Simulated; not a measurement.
# SnAu2, r2SCAN: a self-consistent calculation at fixed positions

Program: an electronic-structure code (development build), plane waves with its own PAW datasets. The system is an isolated atom, molecule or cluster in a periodic box.

## Input

Lengths are in Å, energies in eV and positions fractional. Keys for the starting density, mixing and convergence are left out.

```yaml
crystal:
  lattice:
    - [14.878637, 0.0, 0.0]
    - [0.0, 14.878637, 0.0]
    - [0.0, 0.0, 14.878637]
  atoms:
    - { symbol: Sn, position: [0.5, 0.5, 0.5] }
    - { symbol: Au, position: [0.559013263, 0.602213915, 0.366829738] }
    - { symbol: Au, position: [0.559013263, 0.602213915, 0.633170262] }
kpoints:
  mp_grid: { grid: [1, 1, 1], shift: [0.0, 0.0, 0.0] }
magnetization:
  spin_polarized: false
scf:
  occupations: { method: fermi_dirac }
  lower_state_search: "off"
hamiltonian:
  pseudopotentials: { kind: paw }
  xc: r2scan
basis:
  ecutwfc: 500
```

## Result

- Free energy: -32361.3462 eV per cell, -10787.1154 eV per atom (its zero depends on the PAW datasets)
- Energy extrapolated to zero smearing: -32361.3461 eV per cell
- Valence electrons: 52
- k-points at the start of the run: 1
- Spin: not polarised

Electrons near each atom are the smooth valence density's integral over a sphere (radii in Å: Sn 1.40, Au 1.40). The spheres may overlap, only waves up to 11 Å⁻¹ are summed, and the values aren't ionic charges.

| Atom | Electrons |
|---|---|
| Sn 1 | 12.05 |
| Au 2 | 17.74 |
| Au 3 | 17.74 |

Long-wave Fourier components of the smooth valence density, as its integral over the cell times exp(-iG·r), in electrons:

| h k l | d, Å | Re | Im |
|---|---|---|---|
| 0 0 1 | 14.879 | -38.5 | 0.00 |
| 0 1 0 | 14.879 | -43.4 | 22.4 |
| 1 0 0 | 14.879 | -48.3 | 13.5 |
| 0 1 1 | 10.521 | 32.7 | -14.7 |
| 0 1 -1 | 10.521 | 32.7 | -14.7 |
| 1 0 1 | 10.521 | 35.9 | -8.91 |
| 1 0 -1 | 10.521 | 35.9 | -8.91 |
| 1 1 0 | 10.521 | 32.5 | -31.0 |
| 1 -1 0 | 10.521 | 48.3 | 9.78 |
| 1 1 1 | 8.590 | -25.4 | 20.4 |
| 1 1 -1 | 8.590 | -25.4 | 20.4 |
| 1 -1 1 | 8.590 | -35.9 | -6.45 |
| 1 -1 -1 | 8.590 | -35.9 | -6.45 |
| 0 0 2 | 7.439 | 8.85 | 0.00 |

This state isn't known to be the ground state.
